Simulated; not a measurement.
# Cr2Mn2F10, PBE: a self-consistent calculation at fixed positions

Program: an electronic-structure code (development build), plane waves with its own PAW datasets. The cell is strained, with displaced atoms. It was generated, and needn't be a real material.

## Input

Lengths are in Å, energies in eV and positions fractional. Keys for the starting density, mixing and convergence are left out.

```yaml
crystal:
  lattice:
    - [4.413556, 3.131025, -0.03926]
    - [4.426748, -3.149597, -0.035526]
    - [3.223604, -0.002699, -6.677015]
  atoms:
    - { symbol: Cr, position: [0.014571, 0.999358, 0.962726] }
    - { symbol: Cr, position: [0.977836, 0.033534, 0.48558] }
    - { symbol: Mn, position: [0.531732, 0.544899, 0.729938] }
    - { symbol: Mn, position: [0.457999, 0.506417, 0.248475] }
    - { symbol: F, position: [0.940087, 0.102417, 0.722564] }
    - { symbol: F, position: [0.072354, 0.940258, 0.230978] }
    - { symbol: F, position: [0.702447, 0.314243, 0.024291] }
    - { symbol: F, position: [0.703396, 0.242847, 0.467006] }
    - { symbol: F, position: [0.28449, 0.683994, 0.971975] }
    - { symbol: F, position: [0.318363, 0.713124, 0.515308] }
    - { symbol: F, position: [0.260309, 0.191174, 0.877988] }
    - { symbol: F, position: [0.786755, 0.731806, 0.608325] }
    - { symbol: F, position: [0.742709, 0.818373, 0.109014] }
    - { symbol: F, position: [0.172986, 0.273281, 0.383502] }
kpoints:
  mp_grid: { grid: [4, 4, 3], shift: [0.0, 0.5, 0.5] }
magnetization:
  spin_polarized: false
scf:
  occupations: { method: fermi_dirac }
  lower_state_search: "off"
hamiltonian:
  pseudopotentials: { kind: paw }
  xc: pbe
basis:
  ecutwfc: 420
```

## Result

- Free energy: -22631.4648 eV per cell, -1616.5332 eV per atom (its zero depends on the PAW datasets)
- Energy extrapolated to zero smearing: -22631.0229 eV per cell
- Valence electrons: 128
- k-points at the start of the run: 24
- Spin: not polarised

Electrons near each atom are the smooth valence density's integral over a sphere (radii in Å: Cr 1.40, Mn 1.40, F 0.96). The spheres may overlap, only waves up to 11 Å⁻¹ are summed, and the values aren't ionic charges.

| Atom | Electrons |
|---|---|
| Cr 1 | 14.90 |
| Cr 2 | 15.80 |
| Mn 3 | 14.55 |
| Mn 4 | 13.92 |
| F 5 | 6.80 |
| F 6 | 6.72 |
| F 7 | 6.68 |
| F 8 | 6.90 |
| F 9 | 6.73 |
| F 10 | 6.68 |
| F 11 | 6.72 |
| F 12 | 6.77 |
| F 13 | 6.70 |
| F 14 | 6.77 |

Long-wave Fourier components of the smooth valence density, as its integral over the cell times exp(-iG·r), in electrons:

| h k l | d, Å | Re | Im |
|---|---|---|---|
| 0 0 1 | 6.649 | -2.29 | 1.11 |
| 0 1 0 | 4.934 | 6.27 | -0.09 |
| 1 0 0 | 4.913 | 6.02 | 0.00 |
| 0 1 1 | 4.614 | 1.05 | 3.88 |
| 1 0 1 | 4.603 | -7.47 | -3.48 |
| 1 1 1 | 4.357 | 9.68 | 1.20 |
| 1 1 0 | 3.964 | 55.4 | -6.12 |
| 0 1 -1 | 3.526 | 3.31 | 1.54 |
| 1 0 -1 | 3.516 | 3.54 | -4.24 |
| 1 1 2 | 3.391 | 9.29 | 5.92 |
| 0 0 2 | 3.325 | 10.7 | 1.56 |
| 0 1 2 | 3.193 | 45.7 | 3.25 |
| 1 0 2 | 3.191 | 44.9 | 10.1 |
| 1 -1 0 | 3.140 | 46.9 | 10.4 |

This state isn't known to be the ground state.
